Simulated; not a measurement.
# Pd5ZnSe, BLYP +U with spin-orbit coupling: a self-consistent calculation at fixed positions

Program: an electronic-structure code (development build), plane waves with its own PAW datasets. The cell is strained, with displaced atoms. It was generated, and needn't be a real material.

## Input

Lengths are in Å, energies in eV and positions fractional. Keys for the starting density, mixing and convergence are left out.

```yaml
crystal:
  lattice:
    - [3.899546, -0.038675, 0.015528]
    - [-0.038675, 3.905909, -0.007199]
    - [0.027273, -0.012644, 6.848456]
  atoms:
    - { symbol: Pd, position: [0.476245, 0.967654, 0.751594], spin: 1, spin_axis: [0.00398, -0.00185, 0.99999] }
    - { symbol: Pd, position: [0.970463, 0.481301, 0.745978], spin: 1, spin_axis: [0.00398, -0.00185, 0.99999] }
    - { symbol: Pd, position: [0.556386, 0.96648, 0.277021], spin: 1, spin_axis: [0.00398, -0.00185, 0.99999] }
    - { symbol: Pd, position: [0.010894, 0.565329, 0.279587], spin: 1, spin_axis: [0.00398, -0.00185, 0.99999] }
    - { symbol: Pd, position: [0.987579, 0.022016, 0.053577], spin: 1, spin_axis: [0.00398, -0.00185, 0.99999] }
    - { symbol: Zn, position: [0.529268, 0.48437, 0.971996] }
    - { symbol: Se, position: [0.063652, 0.004632, 0.493527] }
kpoints:
  mp_grid: { grid: [5, 5, 3], shift: [0.0, 0.5, 0.5] }
magnetization:
  noncollinear: true
  spin_orbit: true
scf:
  occupations: { method: fermi_dirac, width: 0.0126 }
hamiltonian:
  pseudopotentials: { kind: paw_fr }
  xc: blyp
  hubbard:
    projectors: all-electron-ortho-atomic
    sites: [{ species: Pd, l: d, u_eff: 1.37 }]
basis:
  ecutwfc: 420
```

## Result

- Free energy: -43753.7469 eV per cell, -6250.5353 eV per atom (its zero depends on the PAW datasets)
- Energy extrapolated to zero smearing: -43753.7464 eV per cell
- Valence electrons: 118
- k-points at the start of the run: 75
- Spin: spinor wavefunctions, with every site's spin moment under 0.01 μB

Electrons near each atom are the smooth valence density's integral over a sphere (radii in Å: Pd 1.40, Zn 1.40, Se 1.40). The spheres may overlap, only waves up to 11 Å⁻¹ are summed, and the values aren't ionic charges.

| Atom | Electrons |
|---|---|
| Pd 1 | 17.54 |
| Pd 2 | 17.50 |
| Pd 3 | 17.83 |
| Pd 4 | 17.81 |
| Pd 5 | 17.77 |
| Zn 6 | 11.67 |
| Se 7 | 15.56 |

Eigenvalues of the Hubbard occupation matrices (spin and orbital together):

- Pd 1 4d: 0.90 0.90 0.95 0.95 0.97 0.97 0.98 0.98 0.98 0.98
- Pd 2 4d: 0.91 0.91 0.95 0.95 0.96 0.96 0.98 0.98 0.98 0.98
- Pd 3 4d: 0.85 0.85 0.94 0.94 0.96 0.96 0.98 0.98 0.99 0.99
- Pd 4 4d: 0.87 0.87 0.94 0.94 0.96 0.96 0.98 0.98 0.99 0.99
- Pd 5 4d: 0.93 0.93 0.94 0.94 0.96 0.96 0.98 0.98 0.99 0.99

Long-wave Fourier components of the smooth valence density, as its integral over the cell times exp(-iG·r), in electrons:

| h k l | d, Å | Re | Im |
|---|---|---|---|
| 0 0 1 | 6.848 | 5.74 | -3.54 |
| 0 1 0 | 3.905 | 17.2 | 6.37 |
| 1 0 0 | 3.899 | 16.5 | 2.33 |
| 0 0 2 | 3.424 | -19.5 | 4.66 |
| 1 0 1 | 3.400 | -5.24 | -0.55 |
| 0 1 -1 | 3.398 | -14.1 | 3.66 |
| 0 1 1 | 3.387 | -1.85 | -10.7 |
| 1 0 -1 | 3.377 | -11.0 | 13.3 |
| 1 -1 0 | 2.787 | -13.4 | -1.63 |
| 1 1 0 | 2.732 | -12.6 | -6.01 |
| 1 -1 1 | 2.589 | 14.1 | -1.57 |
| 1 0 2 | 2.583 | 8.96 | -13.3 |
| 0 1 -2 | 2.579 | 12.8 | -1.21 |
| 1 -1 -1 | 2.574 | 7.82 | 8.00 |

This state isn't known to be the ground state.
